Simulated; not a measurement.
# F4Cu4O4H4, a composed functional: a self-consistent calculation at fixed positions

Program: an electronic-structure code (development build), plane waves with its own PAW datasets. The cell is strained, with displaced atoms. It was generated, and needn't be a real material.

## Input

Lengths are in Å, energies in eV and positions fractional. Keys for the starting density, mixing and convergence are left out.

```yaml
crystal:
  lattice:
    - [5.370561, -0.02667, 0.098546]
    - [-0.032079, 6.433075, 0.079641]
    - [-1.913427, 0.068317, 4.72509]
  atoms:
    - { symbol: F, position: [0.375813, 0.381046, 0.73984] }
    - { symbol: F, position: [0.115577, 0.885506, 0.236607] }
    - { symbol: F, position: [0.619131, 0.621756, 0.280236] }
    - { symbol: F, position: [0.890465, 0.108675, 0.719687] }
    - { symbol: Cu, position: [0.24423, 0.124847, 0.965758] }
    - { symbol: Cu, position: [0.247649, 0.627859, 0.008109] }
    - { symbol: Cu, position: [0.722202, 0.863268, 0.997572] }
    - { symbol: Cu, position: [0.738463, 0.373705, 0.991387] }
    - { symbol: O, position: [0.189694, 0.372877, 0.197595] }
    - { symbol: O, position: [0.329238, 0.853447, 0.818616] }
    - { symbol: O, position: [0.836126, 0.609531, 0.849035] }
    - { symbol: O, position: [0.65738, 0.140158, 0.161112] }
    - { symbol: H, position: [0.204755, 0.366001, 0.366251] }
    - { symbol: H, position: [0.289292, 0.86366, 0.607584] }
    - { symbol: H, position: [0.783861, 0.658291, 0.594937] }
    - { symbol: H, position: [0.733271, 0.143181, 0.404422] }
kpoints:
  mp_grid: { grid: [4, 3, 4], shift: [0.0, 0.5, 0.5] }
magnetization:
  spin_polarized: false
scf:
  occupations: { method: fermi_dirac }
  lower_state_search: "off"
hamiltonian:
  pseudopotentials: { kind: paw }
  xc: { exchange: r2scan, correlation: pbesol }
basis:
  ecutwfc: 500
```

## Result

- Free energy: -32127.7493 eV per cell, -2007.9843 eV per atom (its zero depends on the PAW datasets)
- Energy extrapolated to zero smearing: -32127.6122 eV per cell
- Valence electrons: 132
- k-points at the start of the run: 24
- Spin: not polarised

Electrons near each atom are the smooth valence density's integral over a sphere (radii in Å: F 0.96, Cu 1.40, O 0.95, H 0.66). The spheres may overlap, only waves up to 11 Å⁻¹ are summed, and the values aren't ionic charges.

| Atom | Electrons |
|---|---|
| F 1 | 6.74 |
| F 2 | 6.72 |
| F 3 | 6.73 |
| F 4 | 6.75 |
| Cu 5 | 18.69 |
| Cu 6 | 18.92 |
| Cu 7 | 18.61 |
| Cu 8 | 19.18 |
| O 9 | 5.98 |
| O 10 | 5.88 |
| O 11 | 5.73 |
| O 12 | 5.77 |
| H 13 | 1.48 |
| H 14 | 0.91 |
| H 15 | 0.57 |
| H 16 | 0.68 |

Long-wave Fourier components of the smooth valence density, as its integral over the cell times exp(-iG·r), in electrons:

| h k l | d, Å | Re | Im |
|---|---|---|---|
| 0 1 0 | 6.431 | -1.37 | 0.98 |
| 1 0 0 | 5.015 | -3.46 | -1.32 |
| 0 0 1 | 4.758 | 72.0 | 3.31 |
| 1 0 -1 | 4.307 | -4.56 | -0.77 |
| 1 -1 0 | 3.955 | 6.33 | 0.20 |
| 1 1 0 | 3.954 | 5.55 | -2.12 |
| 0 1 1 | 3.872 | 4.58 | 4.78 |
| 0 1 -1 | 3.780 | -5.82 | -0.84 |
| 1 -1 -1 | 3.617 | -7.45 | -3.86 |
| 1 1 -1 | 3.542 | -7.57 | 0.06 |
| 0 2 0 | 3.216 | -2.16 | 0.05 |
| 1 0 1 | 2.962 | -1.20 | 0.20 |
| 1 -2 0 | 2.707 | 27.5 | 3.57 |
| 1 2 0 | 2.707 | -22.4 | -4.98 |

This state isn't known to be the ground state.
